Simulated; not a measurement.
# Mn4O8H4, r2SCAN: a self-consistent calculation at fixed positions

Program: an electronic-structure code (development build), plane waves with its own PAW datasets. The cell is strained, with displaced atoms. It was generated, and needn't be a real material.

## Input

Lengths are in Å, energies in eV and positions fractional. Keys for the starting density, mixing and convergence are left out.

```yaml
crystal:
  lattice:
    - [5.48322, -0.042009, -0.037572]
    - [-0.041796, 5.438615, -0.023409]
    - [-2.297622, -0.00409, 5.060207]
  atoms:
    - { symbol: Mn, position: [0.769834, 0.014047, 0.749886] }
    - { symbol: Mn, position: [0.236013, 0.50682, 0.740425] }
    - { symbol: Mn, position: [0.235953, 0.995112, 0.24142] }
    - { symbol: Mn, position: [0.75786, 0.489355, 0.25119] }
    - { symbol: O, position: [0.869855, 0.124807, 0.118375] }
    - { symbol: O, position: [0.122748, 0.624509, 0.380139] }
    - { symbol: O, position: [0.124555, 0.871529, 0.884112] }
    - { symbol: O, position: [0.876998, 0.371491, 0.619145] }
    - { symbol: O, position: [0.376994, 0.122117, 0.627458] }
    - { symbol: O, position: [0.626825, 0.621391, 0.875463] }
    - { symbol: O, position: [0.625372, 0.880746, 0.376713] }
    - { symbol: O, position: [0.376093, 0.373167, 0.126666] }
    - { symbol: H, position: [0.273599, 0.024958, 0.722638] }
    - { symbol: H, position: [0.705609, 0.521187, 0.781315] }
    - { symbol: H, position: [0.717342, 0.97029, 0.278026] }
    - { symbol: H, position: [0.289501, 0.474592, 0.227133] }
kpoints:
  mp_grid: { grid: [4, 4, 4], shift: [0.0, 0.0, 0.0] }
magnetization:
  spin_polarized: true
scf:
  occupations: { method: fermi_dirac }
  lower_state_search: standard
hamiltonian:
  pseudopotentials: { kind: paw }
  xc: r2scan
basis:
  ecutwfc: 500
```

## Result

- Free energy: -20234.0721 eV per cell, -1264.6295 eV per atom (its zero depends on the PAW datasets)
- Energy extrapolated to zero smearing: -20234.0716 eV per cell
- Valence electrons: 112
- k-points at the start of the run: 36
- Spin: collinear
- Total spin moment of the cell: about 0.0 μB

Electrons near each atom are the smooth valence density's integral over a sphere (radii in Å: Mn 1.40, O 0.95, H 0.66). The spheres may overlap, only waves up to 11 Å⁻¹ are summed, and the values aren't ionic charges. The spin moments are the program's own, from other spheres that don't overlap.

| Atom | Electrons | Spin moment, μB |
|---|---|---|
| Mn 1 | 14.54 | 3.34 |
| Mn 2 | 14.54 | -3.32 |
| Mn 3 | 14.51 | -3.34 |
| Mn 4 | 14.54 | 3.36 |
| O 5 | 5.67 | 0.03 |
| O 6 | 5.68 | -0.03 |
| O 7 | 5.69 | -0.02 |
| O 8 | 5.69 | 0.03 |
| O 9 | 5.81 | -0.02 |
| O 10 | 5.88 | 0.01 |
| O 11 | 5.86 | 0.01 |
| O 12 | 5.84 | -0.02 |
| H 13 | 0.85 | 0.00 |
| H 14 | 1.04 | 0.00 |
| H 15 | 0.96 | 0.00 |
| H 16 | 0.90 | 0.00 |

Long-wave Fourier components of the smooth valence density, as the integral over the cell of the density times exp(-iG·r), in electrons:

| h k l | d, Å | Re | Im |
|---|---|---|---|
| 0 1 0 | 5.438 | 0.15 | -1.27 |
| 0 0 1 | 5.044 | -0.09 | -0.04 |
| 1 0 0 | 4.976 | 3.87 | 0.25 |
| 1 0 -1 | 4.650 | -0.18 | -0.90 |
| 0 1 -1 | 3.714 | 1.12 | 0.17 |
| 1 -1 0 | 3.704 | -1.84 | -0.15 |
| 0 1 1 | 3.682 | 1.29 | 0.03 |
| 1 1 0 | 3.640 | 3.11 | 0.25 |
| 1 -1 -1 | 3.549 | 43.0 | -1.28 |
| 1 1 -1 | 3.520 | 42.4 | -1.55 |
| 1 0 1 | 2.973 | 0.03 | 0.80 |
| 1 0 -2 | 2.766 | 1.19 | 0.12 |
| 2 0 -1 | 2.732 | 1.12 | -0.45 |
| 0 2 0 | 2.719 | 40.1 | -0.60 |

This state isn't known to be the ground state.
